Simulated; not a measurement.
# Ag2Rh2Lu2, PBE with spin-orbit coupling: a self-consistent calculation at fixed positions

Program: an electronic-structure code (development build), plane waves with its own PAW datasets. The cell is a known structure type with other elements put in, at an estimated volume. It was generated, and needn't be a real material.

## Input

Lengths are in Å, energies in eV and positions fractional. Keys for the starting density, mixing and convergence are left out.

```yaml
crystal:
  lattice:
    - [2.13761382, 3.70245024, 0.0]
    - [-2.13761382, 3.70245024, 0.0]
    - [0.0, 0.0, 7.28755362]
  atoms:
    - { symbol: Ag, position: [0.3333, 0.3334, 0.75] }
    - { symbol: Ag, position: [0.6666, 0.6667, 0.25] }
    - { symbol: Rh, position: [0.3333, 0.3334, 0.25], spin: 1, spin_axis: [0.0, 0.0, 1.0] }
    - { symbol: Rh, position: [0.6666, 0.6667, 0.75], spin: 1, spin_axis: [0.0, 0.0, 1.0] }
    - { symbol: Lu, position: [0.0, 0.0, 0.0] }
    - { symbol: Lu, position: [0.0, 0.0, 0.5] }
kpoints:
  mp_grid: { grid: [5, 5, 3], shift: [0.0, 0.0, 0.5] }
magnetization:
  noncollinear: true
  spin_orbit: true
scf:
  occupations: { method: fermi_dirac }
hamiltonian:
  pseudopotentials: { kind: paw_fr }
  xc: pbe
basis:
  ecutwfc: 420
```

## Result

- Free energy: -57495.5691 eV per cell, -9582.5948 eV per atom (its zero depends on the PAW datasets)
- Energy extrapolated to zero smearing: -57495.5165 eV per cell
- Valence electrons: 122
- k-points at the start of the run: 30
- Spin: spinor wavefunctions, with every site's spin moment under 0.01 μB

Electrons near each atom are the smooth valence density's integral over a sphere (radii in Å: Ag 1.40, Rh 1.40, Lu 1.40). The spheres may overlap, only waves up to 11 Å⁻¹ are summed, and the values aren't ionic charges.

| Atom | Electrons |
|---|---|
| Ag 1 | 18.47 |
| Ag 2 | 18.47 |
| Rh 3 | 16.44 |
| Rh 4 | 16.44 |
| Lu 5 | 22.82 |
| Lu 6 | 22.82 |

Long-wave Fourier components of the smooth valence density, as its integral over the cell times exp(-iG·r), in electrons:

| h k l | d, Å | Re | Im |
|---|---|---|---|
| 0 1 0 | 3.703 | 11.3 | 0.01 |
| 1 0 0 | 3.703 | 11.3 | -0.01 |
| 1 1 0 | 3.703 | 11.3 | 0.00 |
| 0 0 2 | 3.644 | -15.3 | 0.00 |
| 0 1 1 | 3.301 | 3.22 | 0.00 |
| 0 1 -1 | 3.301 | -3.22 | 0.00 |
| 1 0 1 | 3.301 | 3.22 | 0.00 |
| 1 0 -1 | 3.301 | -3.22 | 0.00 |
| 1 1 1 | 3.301 | -3.22 | 0.00 |
| 1 1 -1 | 3.301 | 3.22 | 0.00 |
| 0 1 2 | 2.597 | 51.7 | -0.01 |
| 0 1 -2 | 2.597 | 51.7 | -0.01 |
| 1 0 2 | 2.597 | 51.7 | 0.01 |
| 1 0 -2 | 2.597 | 51.7 | 0.01 |

This state isn't known to be the ground state.
